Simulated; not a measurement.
# SnTmPd2, r2SCAN +U: a self-consistent calculation at fixed positions

Program: an electronic-structure code (development build), plane waves with its own PAW datasets. The cell is strained, with displaced atoms. It was generated, and needn't be a real material.

## Input

Lengths are in Å, energies in eV and positions fractional. Keys for the starting density, mixing and convergence are left out.

```yaml
crystal:
  lattice:
    - [0.021365, 3.374653, 3.427889]
    - [3.409404, 0.048783, 3.400472]
    - [3.448099, 3.385931, 0.010087]
  atoms:
    - { symbol: Sn, position: [0.979649, 0.98746, 0.984332] }
    - { symbol: Tm, position: [0.462334, 0.445441, 0.495758] }
    - { symbol: Pd, position: [0.285685, 0.198629, 0.264004] }
    - { symbol: Pd, position: [0.75283, 0.678563, 0.758263] }
kpoints:
  mp_grid: { grid: [5, 5, 5], shift: [0.5, 0.5, 0.5] }
magnetization:
  spin_polarized: true
scf:
  occupations: { method: fermi_dirac, width: 0.0854 }
hamiltonian:
  pseudopotentials: { kind: paw }
  xc: r2scan
  hubbard:
    projectors: all-electron-ortho-atomic
    sites: [{ species: Tm, l: f, u_eff: 3.04 }]
basis:
  ecutwfc: 500
```

## Result

- Free energy: -32935.7162 eV per cell, -8233.9291 eV per atom (its zero depends on the PAW datasets)
- Energy extrapolated to zero smearing: -32935.6814 eV per cell
- Valence electrons: 73
- k-points at the start of the run: 63
- Spin: collinear
- Total spin moment of the cell: about 1.9 μB

Electrons near each atom are the smooth valence density's integral over a sphere (radii in Å: Sn 1.40, Tm 1.40, Pd 1.40). The spheres may overlap, only waves up to 11 Å⁻¹ are summed, and the values aren't ionic charges. The spin moments are the program's own, from other spheres that don't overlap.

| Atom | Electrons | Spin moment, μB |
|---|---|---|
| Sn 1 | 12.31 | 0.00 |
| Tm 2 | 20.84 | 1.86 |
| Pd 3 | 17.40 | 0.00 |
| Pd 4 | 17.34 | 0.00 |

Eigenvalues of the Hubbard occupation matrices (spin up; spin down):

- Tm 2 4f: 1.00 1.00 1.00 1.00 1.00 1.00 1.00; 0.01 0.15 1.00 1.00 1.00 1.00 1.00

Long-wave Fourier components of the smooth valence density, as its integral over the cell times exp(-iG·r), in electrons:

| h k l | d, Å | Re | Im |
|---|---|---|---|
| 1 1 1 | 3.950 | -0.15 | -6.23 |
| 0 0 1 | 3.934 | -8.45 | 0.54 |
| 1 0 0 | 3.917 | -10.3 | -2.59 |
| 0 1 0 | 3.875 | -8.51 | -5.84 |
| 0 1 1 | 3.418 | 0.18 | -0.32 |
| 1 1 0 | 3.409 | -1.59 | 4.42 |
| 1 0 1 | 3.355 | -0.02 | 11.2 |
| 1 0 -1 | 2.420 | 38.7 | 2.03 |
| 1 1 2 | 2.416 | 35.3 | 12.8 |
| 1 2 1 | 2.407 | 29.2 | 23.4 |
| 2 1 1 | 2.405 | 32.9 | 14.0 |
| 0 1 -1 | 2.378 | 35.8 | 12.2 |
| 1 -1 0 | 2.373 | 35.9 | -10.2 |
| 0 1 2 | 2.068 | -4.19 | -2.70 |

This state isn't known to be the ground state. An open f shell has many self-consistent states, and a run often ends in a higher one.
